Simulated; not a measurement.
# Al2Sn2Sr3, a composed functional: a self-consistent calculation at fixed positions

Program: an electronic-structure code (development build), plane waves with its own PAW datasets. The cell is a known structure type with other elements put in, at an estimated volume. It was generated, and needn't be a real material.

## Input

Lengths are in Å, energies in eV and positions fractional. Keys for the starting density, mixing and convergence are left out.

```yaml
crystal:
  lattice:
    - [0.0, 0.0, 5.073828]
    - [4.45682, 0.0, 0.0]
    - [2.22841, 10.008927, -2.536914]
  atoms:
    - { symbol: Al, position: [0.4378, 0.0622, 0.8756] }
    - { symbol: Al, position: [0.5622, 0.9378, 0.1244] }
    - { symbol: Sn, position: [0.3629, 0.6371, 0.7258] }
    - { symbol: Sn, position: [0.6371, 0.3629, 0.2742] }
    - { symbol: Sr, position: [0.0, 0.5, 0.0] }
    - { symbol: Sr, position: [0.1829, 0.8171, 0.3658] }
    - { symbol: Sr, position: [0.8171, 0.1829, 0.6342] }
kpoints:
  mp_grid: { grid: [3, 3, 1], shift: [0, 0, 0] }
magnetization:
  spin_polarized: false
scf:
  occupations: { method: fermi_dirac }
hamiltonian:
  pseudopotentials: { kind: paw }
  xc:
    exchange: hjs_pbesol
    correlation: pbesol
    exx: { coeff: 0.163, omega: 0.179 }
basis:
  ecutwfc: 420
```

## Result

The hybrid ran on the mesh above. Its free energy and density were then corrected to a 4×4×2 mesh, by adding the change that a PBEsol run showed between the two meshes.

- Free energy: -23499.8614 eV per cell, -3357.1231 eV per atom (its zero depends on the PAW datasets)
- Valence electrons: 64
- k-points at the start of the run: 5
- Spin: not polarised

Electrons near each atom are the smooth valence density's integral over a sphere (radii in Å: Al 1.40, Sn 1.40, Sr 1.40). The spheres may overlap, only waves up to 11 Å⁻¹ are summed, and the values aren't ionic charges.

| Atom | Electrons |
|---|---|
| Al 1 | 2.07 |
| Al 2 | 2.07 |
| Sn 3 | 12.37 |
| Sn 4 | 12.37 |
| Sr 5 | 7.98 |
| Sr 6 | 7.98 |
| Sr 7 | 7.98 |

Long-wave Fourier components of the smooth valence density, as its integral over the cell times exp(-iG·r), in electrons:

| h k l | d, Å | Re | Im |
|---|---|---|---|
| 0 0 1 | 10.009 | -3.24 | 0.00 |
| 0 0 2 | 5.005 | -16.2 | 0.00 |
| 1 0 0 | 4.918 | -4.88 | 0.00 |
| 1 0 -1 | 4.918 | -4.87 | 0.00 |
| 0 1 0 | 4.350 | -12.4 | 0.00 |
| 0 1 1 | 4.350 | -12.4 | 0.00 |
| 1 0 1 | 4.039 | 10.8 | 0.00 |
| 1 0 -2 | 4.039 | 10.8 | 0.00 |
| 0 1 2 | 3.706 | 0.80 | 0.00 |
| 0 1 -1 | 3.706 | 0.79 | 0.00 |
| 1 1 0 | 3.349 | 21.6 | 0.00 |
| 1 -1 -1 | 3.349 | 21.6 | 0.00 |
| 0 0 3 | 3.336 | 20.7 | 0.00 |
| 1 1 1 | 3.175 | -15.0 | 0.00 |

This state isn't known to be the ground state.
